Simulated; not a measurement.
# Zn6As4, a composed functional: a self-consistent calculation at fixed positions

Program: an electronic-structure code (development build), plane waves with its own PAW datasets. The cell is strained, with displaced atoms. It was generated, and needn't be a real material.

## Input

Lengths are in Å, energies in eV and positions fractional. Keys for the starting density, mixing and convergence are left out.

```yaml
crystal:
  lattice:
    - [5.863918, -0.030259, -0.001834]
    - [-0.030259, 5.923789, -0.039111]
    - [-0.001834, -0.039111, 5.667836]
  atoms:
    - { symbol: Zn, position: [0.007426, 0.498285, 0.506189] }
    - { symbol: Zn, position: [0.002162, 0.501243, 0.995014] }
    - { symbol: Zn, position: [0.503273, 0.004837, 0.499845] }
    - { symbol: Zn, position: [0.997249, 0.994475, 0.499157] }
    - { symbol: Zn, position: [0.499018, 0.997151, 0.007152] }
    - { symbol: Zn, position: [0.500062, 0.497262, 0.002332] }
    - { symbol: As, position: [0.256492, 0.256221, 0.254648] }
    - { symbol: As, position: [0.254245, 0.755491, 0.751485] }
    - { symbol: As, position: [0.751024, 0.75085, 0.24551] }
    - { symbol: As, position: [0.745489, 0.251598, 0.749668] }
kpoints:
  mp_grid: { grid: [2, 2, 2], shift: [0, 0, 0] }
magnetization:
  spin_polarized: false
scf:
  occupations: { method: fermi_dirac, width: 0.0779 }
hamiltonian:
  pseudopotentials: { kind: paw }
  xc:
    exchange: pbe
    correlation: pbe
    exx: { coeff: 0.307, omega: 0.275 }
basis:
  ecutwfc: 420
```

## Result

The hybrid ran on the mesh above. Its free energy and density were then corrected to a 3×3×3 mesh, by adding the change that a PBE run showed between the two meshes.

- Free energy: -39343.7783 eV per cell, -3934.3778 eV per atom (its zero depends on the PAW datasets)
- Valence electrons: 132
- k-points at the start of the run: 8
- Spin: not polarised

Electrons near each atom are the smooth valence density's integral over a sphere (radii in Å: Zn 1.40, As 1.40). The spheres may overlap, only waves up to 11 Å⁻¹ are summed, and the values aren't ionic charges.

| Atom | Electrons |
|---|---|
| Zn 1 | 11.27 |
| Zn 2 | 11.29 |
| Zn 3 | 11.32 |
| Zn 4 | 11.24 |
| Zn 5 | 11.31 |
| Zn 6 | 11.29 |
| As 7 | 14.32 |
| As 8 | 14.33 |
| As 9 | 14.32 |
| As 10 | 14.33 |

Long-wave Fourier components of the smooth valence density, as its integral over the cell times exp(-iG·r), in electrons:

| h k l | d, Å | Re | Im |
|---|---|---|---|
| 0 1 0 | 5.923 | -0.13 | 0.03 |
| 1 0 0 | 5.864 | -1.21 | -0.29 |
| 0 0 1 | 5.668 | 0.08 | 0.05 |
| 1 -1 0 | 4.189 | -19.2 | -0.29 |
| 1 1 0 | 4.146 | -19.1 | 2.06 |
| 0 1 -1 | 4.123 | -19.1 | 1.30 |
| 1 0 -1 | 4.077 | -19.0 | -0.52 |
| 1 0 1 | 4.074 | -19.0 | 1.41 |
| 0 1 1 | 4.068 | -19.0 | 0.62 |
| 1 -1 1 | 3.383 | 0.36 | -44.1 |
| 1 1 -1 | 3.362 | -1.34 | -44.0 |
| 1 -1 -1 | 3.354 | -0.55 | 43.4 |
| 1 1 1 | 3.330 | 1.51 | 41.5 |
| 0 2 0 | 2.962 | 10.3 | 2.51 |

This state isn't known to be the ground state.
